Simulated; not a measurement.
# SbO6EuBa2, r2SCAN +U: a self-consistent calculation at fixed positions

Program: an electronic-structure code (development build), plane waves with its own PAW datasets. The cell is strained, with displaced atoms. It was generated, and needn't be a real material.

## Input

Lengths are in Å, energies in eV and positions fractional. Keys for the starting density, mixing and convergence are left out.

```yaml
crystal:
  lattice:
    - [0.005991, 4.105191, 4.189729]
    - [4.128562, 0.003616, 4.192104]
    - [4.093418, 4.072422, 0.038761]
  atoms:
    - { symbol: Sb, position: [0.073917, 0.912984, 0.020665] }
    - { symbol: O, position: [0.848079, 0.189154, 0.208361] }
    - { symbol: O, position: [0.248127, 0.769703, 0.251918] }
    - { symbol: O, position: [0.222384, 0.758952, 0.761862] }
    - { symbol: O, position: [0.728551, 0.198297, 0.791242] }
    - { symbol: O, position: [0.18868, 0.214523, 0.776248] }
    - { symbol: O, position: [0.785761, 0.779306, 0.222072] }
    - { symbol: Eu, position: [0.517453, 0.530599, 0.484277] }
    - { symbol: Ba, position: [0.283407, 0.212327, 0.263127] }
    - { symbol: Ba, position: [0.794394, 0.696469, 0.759429] }
kpoints:
  mp_grid: { grid: [4, 4, 4], shift: [0.0, 0.5, 0.0] }
magnetization:
  spin_polarized: true
scf:
  occupations: { method: fermi_dirac }
hamiltonian:
  pseudopotentials: { kind: paw }
  xc: r2scan
  hubbard:
    projectors: all-electron-ortho-atomic
    sites: [{ species: Eu, l: f, u_eff: 2.23 }]
basis:
  ecutwfc: 500
```

## Result

- Free energy: -30624.8933 eV per cell, -3062.4893 eV per atom (its zero depends on the PAW datasets)
- Energy extrapolated to zero smearing: -30624.8909 eV per cell
- Valence electrons: 88
- k-points at the start of the run: 32
- Spin: collinear
- Total spin moment of the cell: about 6.0 μB

Electrons near each atom are the smooth valence density's integral over a sphere (radii in Å: Sb 1.40, O 0.95, Eu 1.40, Ba 1.40). The spheres may overlap, only waves up to 11 Å⁻¹ are summed, and the values aren't ionic charges. The spin moments are the program's own, from other spheres that don't overlap.

| Atom | Electrons | Spin moment, μB |
|---|---|---|
| Sb 1 | 15.57 | 0.00 |
| O 2 | 5.79 | -0.02 |
| O 3 | 6.06 | -0.02 |
| O 4 | 5.99 | -0.01 |
| O 5 | 5.69 | -0.09 |
| O 6 | 5.85 | -0.01 |
| O 7 | 5.91 | -0.02 |
| Eu 8 | 15.18 | 5.83 |
| Ba 9 | 7.42 | 0.00 |
| Ba 10 | 7.41 | 0.00 |

Eigenvalues of the Hubbard occupation matrices (spin up; spin down):

- Eu 8 4f: 0.17 0.99 1.00 1.00 1.00 1.00 1.00; 0.00 0.01 0.01 0.01 0.02 0.02 0.03

Long-wave Fourier components of the smooth valence density, as its integral over the cell times exp(-iG·r), in electrons:

| h k l | d, Å | Re | Im |
|---|---|---|---|
| 1 1 1 | 4.777 | 0.80 | 2.34 |
| 0 1 0 | 4.772 | 3.57 | 8.58 |
| 1 0 0 | 4.769 | 4.54 | -4.32 |
| 0 0 1 | 4.718 | 3.33 | -2.66 |
| 1 1 0 | 4.171 | 22.7 | -2.96 |
| 0 1 1 | 4.108 | 22.9 | -1.72 |
| 1 0 1 | 4.087 | 20.8 | -2.57 |
| 1 2 1 | 2.942 | 14.5 | 0.52 |
| 2 1 1 | 2.932 | 15.1 | -12.8 |
| 1 0 -1 | 2.912 | 16.9 | -2.24 |
| 1 -1 0 | 2.908 | 12.6 | -6.20 |
| 0 1 -1 | 2.906 | 13.9 | 3.41 |
| 1 1 2 | 2.887 | 14.9 | -2.38 |
| 2 2 1 | 2.518 | -10.5 | 2.20 |

This state isn't known to be the ground state.
